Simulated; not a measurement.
# Tm4Se6S, PBE: a self-consistent calculation at fixed positions

Program: an electronic-structure code (development build), plane waves with its own PAW datasets. The cell is a crystal's, with a point defect. It was generated, and needn't be a real material.

## Input

Lengths are in Å, energies in eV and positions fractional. Keys for the starting density, mixing and convergence are left out.

```yaml
crystal:
  lattice:
    - [7.073386, 0.023301, -0.008046]
    - [-3.516513, 6.11715, 0.005926]
    - [-3.537193, 2.033253, 6.326364]
  atoms:
    - { symbol: Tm, position: [0.331545, 0.667892, 0.026417] }
    - { symbol: Tm, position: [0.140564, 0.837008, 0.440154] }
    - { symbol: Tm, position: [0.656635, 0.364861, 0.947793] }
    - { symbol: Tm, position: [0.84143, 0.132208, 0.533199] }
    - { symbol: Se, position: [0.527788, 0.738891, 0.731443] }
    - { symbol: Se, position: [0.239924, 0.05777, 0.743506] }
    - { symbol: Se, position: [0.934872, 0.448882, 0.75715] }
    - { symbol: Se, position: [0.471178, 0.277996, 0.256232] }
    - { symbol: Se, position: [0.76654, 0.958391, 0.252484] }
    - { symbol: Se, position: [0.046611, 0.560635, 0.250078] }
    - { symbol: S, position: [0.616057, 0.484838, 0.486436] }
kpoints:
  mp_grid: { grid: [3, 3, 3], shift: [0.5, 0.5, 0.0] }
magnetization:
  spin_polarized: false
scf:
  occupations: { method: fermi_dirac }
  lower_state_search: "off"
hamiltonian:
  pseudopotentials: { kind: paw }
  xc: pbe
basis:
  ecutwfc: 420
```

## Result

- Free energy: -85375.6711 eV per cell, -7761.4246 eV per atom (its zero depends on the PAW datasets)
- Energy extrapolated to zero smearing: -85374.9165 eV per cell
- Valence electrons: 194
- k-points at the start of the run: 14
- Spin: not polarised

Electrons near each atom are the smooth valence density's integral over a sphere (radii in Å: Tm 1.40, Se 1.40, S 1.32). The spheres may overlap, only waves up to 11 Å⁻¹ are summed, and the values aren't ionic charges.

| Atom | Electrons |
|---|---|
| Tm 1 | 20.91 |
| Tm 2 | 20.95 |
| Tm 3 | 20.95 |
| Tm 4 | 20.95 |
| Se 5 | 15.17 |
| Se 6 | 15.14 |
| Se 7 | 15.25 |
| Se 8 | 15.15 |
| Se 9 | 15.17 |
| Se 10 | 15.17 |
| S 11 | 5.31 |

Long-wave Fourier components of the smooth valence density, as its integral over the cell times exp(-iG·r), in electrons:

| h k l | d, Å | Re | Im |
|---|---|---|---|
| 0 0 1 | 6.322 | -6.84 | -0.56 |
| 1 0 0 | 5.842 | 0.25 | 5.11 |
| 0 1 0 | 5.831 | -6.96 | 4.09 |
| 1 -1 -1 | 5.819 | -5.90 | -0.81 |
| 1 0 -1 | 5.160 | -32.4 | -0.50 |
| 0 1 1 | 5.149 | -33.6 | -1.52 |
| 1 -1 0 | 5.130 | -32.3 | -6.47 |
| 1 0 1 | 3.751 | -35.6 | -9.66 |
| 1 -1 -2 | 3.750 | -46.8 | 6.79 |
| 0 1 -1 | 3.749 | -43.8 | 2.80 |
| 1 1 0 | 3.548 | 45.6 | 1.03 |
| 2 -1 -1 | 3.537 | 28.4 | -4.08 |
| 1 -2 -1 | 3.528 | 31.0 | -7.89 |
| 1 0 -2 | 3.230 | -2.05 | -1.50 |

This state isn't known to be the ground state.
